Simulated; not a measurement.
# Ba4Pd2O6, PBE: a self-consistent calculation at fixed positions

Program: an electronic-structure code (development build), plane waves with its own PAW datasets. The cell is strained, with displaced atoms. It was generated, and needn't be a real material.

## Input

Lengths are in Å, energies in eV and positions fractional. Keys for the starting density, mixing and convergence are left out.

```yaml
crystal:
  lattice:
    - [0.021888, 0.079425, 7.35911]
    - [-0.024237, -4.037938, -0.042236]
    - [6.632898, 2.03872, -1.799638]
  atoms:
    - { symbol: Ba, position: [0.180493, 0.345501, 0.711867] }
    - { symbol: Ba, position: [0.647544, 0.370445, 0.700119] }
    - { symbol: Ba, position: [0.274138, 0.665684, 0.289076] }
    - { symbol: Ba, position: [0.819801, 0.603188, 0.295593] }
    - { symbol: Pd, position: [0.968488, 0.02514, 0.969646] }
    - { symbol: Pd, position: [0.479959, 0.019428, 0.993956] }
    - { symbol: O, position: [0.002647, 0.544572, 0.999093] }
    - { symbol: O, position: [0.48973, 0.53362, 0.02317] }
    - { symbol: O, position: [0.057217, 0.137906, 0.319497] }
    - { symbol: O, position: [0.574966, 0.16589, 0.320177] }
    - { symbol: O, position: [0.436597, 0.819195, 0.701197] }
    - { symbol: O, position: [0.954078, 0.853159, 0.697296] }
kpoints:
  mp_grid: { grid: [3, 5, 3], shift: [0.0, 0.0, 0.0] }
magnetization:
  spin_polarized: false
scf:
  occupations: { method: fermi_dirac }
  lower_state_search: "off"
hamiltonian:
  pseudopotentials: { kind: paw }
  xc: pbe
basis:
  ecutwfc: 420
```

## Result

- Free energy: -41155.2395 eV per cell, -3429.6033 eV per atom (its zero depends on the PAW datasets)
- Energy extrapolated to zero smearing: -41155.2173 eV per cell
- Valence electrons: 112
- k-points at the start of the run: 23
- Spin: not polarised

Electrons near each atom are the smooth valence density's integral over a sphere (radii in Å: Ba 1.40, Pd 1.40, O 0.95). The spheres may overlap, only waves up to 11 Å⁻¹ are summed, and the values aren't ionic charges.

| Atom | Electrons |
|---|---|
| Ba 1 | 7.52 |
| Ba 2 | 7.51 |
| Ba 3 | 7.51 |
| Ba 4 | 7.49 |
| Pd 5 | 17.71 |
| Pd 6 | 17.60 |
| O 7 | 5.69 |
| O 8 | 5.68 |
| O 9 | 5.63 |
| O 10 | 5.59 |
| O 11 | 5.69 |
| O 12 | 5.71 |

Long-wave Fourier components of the smooth valence density, as its integral over the cell times exp(-iG·r), in electrons:

| h k l | d, Å | Re | Im |
|---|---|---|---|
| 1 0 0 | 7.100 | 1.05 | -0.81 |
| 0 0 1 | 6.626 | 26.8 | 3.25 |
| 1 0 -1 | 5.638 | -1.43 | 0.06 |
| 1 0 1 | 4.312 | 0.10 | 0.56 |
| 0 1 -1 | 3.875 | 16.7 | -3.92 |
| 0 1 0 | 3.849 | 15.3 | -1.40 |
| 2 0 0 | 3.550 | 37.1 | 4.60 |
| 2 0 -1 | 3.540 | 32.9 | 4.44 |
| 1 -1 0 | 3.533 | -0.97 | -0.56 |
| 1 1 -1 | 3.481 | -1.19 | 0.09 |
| 1 0 -2 | 3.359 | -0.02 | -4.58 |
| 1 -1 1 | 3.326 | -2.74 | 7.04 |
| 0 0 2 | 3.313 | 5.16 | 5.91 |
| 1 1 0 | 3.252 | 3.20 | 0.90 |

This state isn't known to be the ground state.
